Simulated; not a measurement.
# F6CrHg, r2SCAN: a self-consistent calculation at fixed positions

Program: an electronic-structure code (development build), plane waves with its own PAW datasets. The cell is a slab in vacuum. It was generated, and needn't be a real material.

## Input

Lengths are in Å, energies in eV and positions fractional. Keys for the starting density, mixing and convergence are left out.

```yaml
crystal:
  lattice:
    - [5.136847, 0.0, 0.0]
    - [-0.163665, -5.547829, 0.0]
    - [0.0, 0.0, 15.229457]
  atoms:
    - { symbol: F, position: [0.001884, 0.580886, 0.134945] }
    - { symbol: F, position: [0.530407, 0.447583, 0.220368] }
    - { symbol: F, position: [0.490558, 0.65736, 0.065523] }
    - { symbol: F, position: [0.361406, 0.880678, 0.221271] }
    - { symbol: F, position: [0.829595, 0.010134, 0.140531] }
    - { symbol: F, position: [0.336249, 0.154752, 0.035268] }
    - { symbol: Cr, position: [0.704764, 0.72994, 0.175802] }
    - { symbol: Hg, position: [0.141248, 0.217659, 0.168381] }
kpoints:
  mp_grid: { grid: [4, 3, 1], shift: [0.0, 0.5, 0.0] }
magnetization:
  spin_polarized: true
scf:
  occupations: { method: fermi_dirac }
hamiltonian:
  pseudopotentials: { kind: paw }
  xc: r2scan
basis:
  ecutwfc: 500
```

## Result

- Free energy: -22065.1150 eV per cell, -2758.1394 eV per atom (its zero depends on the PAW datasets)
- Energy extrapolated to zero smearing: -22065.0510 eV per cell
- Valence electrons: 76
- k-points at the start of the run: 7
- Spin: collinear
- Total spin moment of the cell: about 2.0 μB

Electrons near each atom are the smooth valence density's integral over a sphere (radii in Å: F 0.96, Cr 1.40, Hg 1.40). The spheres may overlap, only waves up to 11 Å⁻¹ are summed, and the values aren't ionic charges. The spin moments are the program's own, from other spheres that don't overlap.

| Atom | Electrons | Spin moment, μB |
|---|---|---|
| F 1 | 6.71 | 0.01 |
| F 2 | 6.70 | 0.00 |
| F 3 | 6.56 | -0.21 |
| F 4 | 6.67 | -0.01 |
| F 5 | 6.83 | 0.02 |
| F 6 | 6.46 | -0.50 |
| Cr 7 | 13.96 | 2.08 |
| Hg 8 | 18.41 | -0.01 |

Long-wave Fourier components of the smooth valence density, as its integral over the cell times exp(-iG·r), in electrons:

| h k l | d, Å | Re | Im |
|---|---|---|---|
| 0 0 1 | 15.229 | 40.5 | -57.6 |
| 0 0 2 | 7.615 | -20.9 | -51.8 |
| 0 1 0 | 5.548 | 1.35 | 0.38 |
| 0 1 1 | 5.213 | 2.80 | -1.08 |
| 0 1 -1 | 5.213 | -0.15 | -0.44 |
| 1 0 0 | 5.135 | -3.91 | -5.93 |
| 0 0 3 | 5.077 | -38.4 | -3.19 |
| 1 0 1 | 4.865 | -3.35 | -3.53 |
| 1 0 -1 | 4.865 | 0.80 | -4.63 |
| 0 1 2 | 4.484 | 1.54 | -2.73 |
| 0 1 -2 | 4.484 | -0.04 | -1.35 |
| 1 0 2 | 4.257 | -2.41 | -7.96 |
| 1 0 -2 | 4.257 | -1.75 | 2.76 |
| 1 -1 0 | 3.825 | 25.0 | 6.91 |

This state isn't known to be the ground state.
